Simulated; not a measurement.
# Si4Ru2Pr2, PBE: a self-consistent calculation at fixed positions

Program: an electronic-structure code (development build), plane waves with its own PAW datasets. The cell is strained, with displaced atoms. It was generated, and needn't be a real material.

## Input

Lengths are in Å, energies in eV and positions fractional. Keys for the starting density, mixing and convergence are left out.

```yaml
crystal:
  lattice:
    - [4.477943, 0.008052, 0.132605]
    - [0.007305, 3.983145, -0.010985]
    - [-1.522377, -0.025059, 7.98814]
  atoms:
    - { symbol: Si, position: [0.009109, 0.26236, 0.070647] }
    - { symbol: Si, position: [0.943417, 0.769013, 0.900295] }
    - { symbol: Ru, position: [0.103831, 0.260683, 0.39804] }
    - { symbol: Ru, position: [0.871879, 0.763499, 0.619463] }
    - { symbol: Pr, position: [0.413365, 0.267461, 0.81245] }
    - { symbol: Pr, position: [0.582158, 0.733037, 0.191115] }
    - { symbol: Si, position: [0.669076, 0.276135, 0.472172] }
    - { symbol: Si, position: [0.371237, 0.784133, 0.498552] }
kpoints:
  mp_grid: { grid: [4, 5, 3], shift: [0.5, 0.0, 0.0] }
magnetization:
  spin_polarized: false
scf:
  occupations: { method: fermi_dirac }
  lower_state_search: "off"
hamiltonian:
  pseudopotentials: { kind: paw }
  xc: pbe
basis:
  ecutwfc: 420
```

## Result

- Free energy: -28174.2416 eV per cell, -3521.7802 eV per atom (its zero depends on the PAW datasets)
- Energy extrapolated to zero smearing: -28173.8473 eV per cell
- Valence electrons: 74
- k-points at the start of the run: 30
- Spin: not polarised

Electrons near each atom are the smooth valence density's integral over a sphere (radii in Å: Si 1.40, Ru 1.40, Pr 1.40). The spheres may overlap, only waves up to 11 Å⁻¹ are summed, and the values aren't ionic charges.

| Atom | Electrons |
|---|---|
| Si 1 | 3.51 |
| Si 2 | 3.75 |
| Ru 3 | 15.55 |
| Ru 4 | 15.54 |
| Pr 5 | 10.46 |
| Pr 6 | 10.50 |
| Si 7 | 4.33 |
| Si 8 | 4.09 |

Long-wave Fourier components of the smooth valence density, as its integral over the cell times exp(-iG·r), in electrons:

| h k l | d, Å | Re | Im |
|---|---|---|---|
| 0 0 1 | 8.030 | -15.2 | 1.08 |
| 1 0 0 | 4.424 | 5.77 | 2.27 |
| 1 0 -1 | 4.162 | -10.2 | -1.05 |
| 0 0 2 | 4.015 | -1.39 | 0.88 |
| 0 1 0 | 3.983 | -1.30 | -0.06 |
| 1 0 1 | 3.639 | -15.8 | 0.04 |
| 0 1 -1 | 3.576 | 2.65 | -0.83 |
| 0 1 1 | 3.560 | -4.05 | 1.78 |
| 1 0 -2 | 3.239 | -6.70 | -1.60 |
| 1 1 0 | 2.964 | -15.9 | -0.68 |
| 1 -1 0 | 2.956 | 17.9 | 2.09 |
| 1 1 -1 | 2.886 | 24.9 | 1.93 |
| 1 -1 -1 | 2.870 | -22.3 | -4.14 |
| 0 1 -2 | 2.836 | -22.8 | -1.18 |

This state isn't known to be the ground state.
